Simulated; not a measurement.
# Li2PbCd, PBE: a self-consistent calculation at fixed positions

Program: an electronic-structure code (development build), plane waves with its own PAW datasets. The cell is strained, with displaced atoms. It was generated, and needn't be a real material.

## Input

Lengths are in Å, energies in eV and positions fractional. Keys for the starting density, mixing and convergence are left out.

```yaml
crystal:
  lattice:
    - [0.019015, 3.404806, 3.441274]
    - [3.457421, -0.075218, 3.535507]
    - [3.379596, 3.421214, 0.002607]
  atoms:
    - { symbol: Li, position: [0.286832, 0.214562, 0.260059] }
    - { symbol: Pb, position: [0.986691, 0.012457, 0.010465] }
    - { symbol: Cd, position: [0.760955, 0.732836, 0.756941] }
    - { symbol: Li, position: [0.507322, 0.4815, 0.512105] }
kpoints:
  mp_grid: { grid: [5, 5, 5], shift: [0.0, 0.5, 0.0] }
magnetization:
  spin_polarized: false
scf:
  occupations: { method: gaussian, width: 0.019 }
  lower_state_search: "off"
hamiltonian:
  pseudopotentials: { kind: paw }
  xc: pbe
basis:
  ecutwfc: 420
```

## Result

- Free energy: -20571.1353 eV per cell, -5142.7838 eV per atom (its zero depends on the PAW datasets)
- Energy extrapolated to zero smearing: -20571.1352 eV per cell
- Valence electrons: 40
- k-points at the start of the run: 63
- Spin: not polarised

Electrons near each atom are the smooth valence density's integral over a sphere (radii in Å: Li 1.40, Pb 1.40, Cd 1.40). The spheres may overlap, only waves up to 11 Å⁻¹ are summed, and the values aren't ionic charges.

| Atom | Electrons |
|---|---|
| Li 1 | 2.60 |
| Pb 2 | 12.15 |
| Cd 3 | 18.76 |
| Li 4 | 2.53 |

Long-wave Fourier components of the smooth valence density, as its integral over the cell times exp(-iG·r), in electrons:

| h k l | d, Å | Re | Im |
|---|---|---|---|
| 0 1 0 | 4.077 | 6.39 | 12.7 |
| 1 1 1 | 3.961 | 7.53 | -14.1 |
| 0 0 1 | 3.955 | 8.00 | 13.1 |
| 1 0 0 | 3.932 | 7.96 | 14.4 |
| 1 1 0 | 3.485 | -6.08 | -0.37 |
| 1 0 1 | 3.449 | -5.91 | 2.15 |
| 0 1 1 | 3.408 | -6.11 | -2.40 |
| 0 1 -1 | 2.484 | 20.6 | 2.46 |
| 1 2 1 | 2.471 | 20.6 | 0.81 |
| 1 -1 0 | 2.445 | 20.0 | -2.07 |
| 2 1 1 | 2.420 | 20.1 | -1.27 |
| 1 1 2 | 2.404 | 20.0 | -1.60 |
| 1 0 -1 | 2.403 | 20.0 | 0.32 |
| 1 2 0 | 2.131 | 4.31 | -8.93 |

This state isn't known to be the ground state.
